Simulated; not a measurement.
# Sr4H8, a composed functional: a self-consistent calculation at fixed positions

Program: an electronic-structure code (development build), plane waves with its own PAW datasets. The cell matches entry 9009206 of the Crystallography Open Database, at 1.022 times its volume per atom.

## Input

Lengths are in Å, energies in eV and positions fractional. Keys for the starting density, mixing and convergence are left out.

```yaml
crystal:
  lattice:
    - [7.39644478, 0.0, 0.0]
    - [0.0, 6.41031929, 0.0]
    - [0.0, 0.0, 3.90320353]
  atoms:
    - { symbol: Sr, position: [0.01, 0.24, 0.25] }
    - { symbol: Sr, position: [0.99, 0.76, 0.75] }
    - { symbol: Sr, position: [0.51, 0.26, 0.75] }
    - { symbol: Sr, position: [0.49, 0.74, 0.25] }
    - { symbol: H, position: [0.43, 0.24, 0.25] }
    - { symbol: H, position: [0.57, 0.76, 0.75] }
    - { symbol: H, position: [0.93, 0.26, 0.75] }
    - { symbol: H, position: [0.07, 0.74, 0.25] }
    - { symbol: H, position: [0.742, 0.004, 0.25] }
    - { symbol: H, position: [0.258, 0.996, 0.75] }
    - { symbol: H, position: [0.242, 0.496, 0.75] }
    - { symbol: H, position: [0.758, 0.504, 0.25] }
kpoints:
  mp_grid: { grid: [3, 3, 5], shift: [0.5, 0.5, 0.5] }
magnetization:
  spin_polarized: false
scf:
  occupations: { method: gaussian, width: 0.0298 }
  lower_state_search: "off"
hamiltonian:
  pseudopotentials: { kind: paw }
  xc: { exchange: r2scan, correlation: pbesol }
basis:
  ecutwfc: 500
```

## Result

- Free energy: -14381.3658 eV per cell, -1198.4471 eV per atom (its zero depends on the PAW datasets)
- Energy extrapolated to zero smearing: -14381.3658 eV per cell
- Valence electrons: 48
- k-points at the start of the run: 12
- Spin: not polarised

Electrons near each atom are the smooth valence density's integral over a sphere (radii in Å: Sr 1.40, H 0.66). The spheres may overlap, only waves up to 11 Å⁻¹ are summed, and the values aren't ionic charges.

| Atom | Electrons |
|---|---|
| Sr 1 | 8.10 |
| Sr 2 | 8.10 |
| Sr 3 | 8.10 |
| Sr 4 | 8.10 |
| H 5 | 0.73 |
| H 6 | 0.73 |
| H 7 | 0.73 |
| H 8 | 0.73 |
| H 9 | 0.63 |
| H 10 | 0.63 |
| H 11 | 0.63 |
| H 12 | 0.63 |

Long-wave Fourier components of the smooth valence density, as its integral over the cell times exp(-iG·r), in electrons:

| h k l | d, Å | Re | Im |
|---|---|---|---|
| 1 1 0 | 4.844 | 1.30 | 0.00 |
| 1 -1 0 | 4.844 | 1.30 | 0.00 |
| 2 0 0 | 3.698 | 21.3 | 0.00 |
| 1 0 1 | 3.452 | 0.62 | 0.00 |
| 1 0 -1 | 3.452 | -0.62 | 0.00 |
| 0 2 0 | 3.205 | -20.3 | 0.00 |
| 2 1 0 | 3.203 | 0.30 | 0.00 |
| 2 -1 0 | 3.203 | -0.30 | 0.00 |
| 1 1 1 | 3.039 | -15.5 | 0.00 |
| 1 1 -1 | 3.039 | 15.5 | 0.00 |
| 1 -1 1 | 3.039 | 15.5 | 0.00 |
| 1 -1 -1 | 3.039 | -15.5 | 0.00 |
| 1 2 0 | 2.941 | -0.17 | 0.00 |
| 1 -2 0 | 2.941 | 0.17 | 0.00 |

This state isn't known to be the ground state.
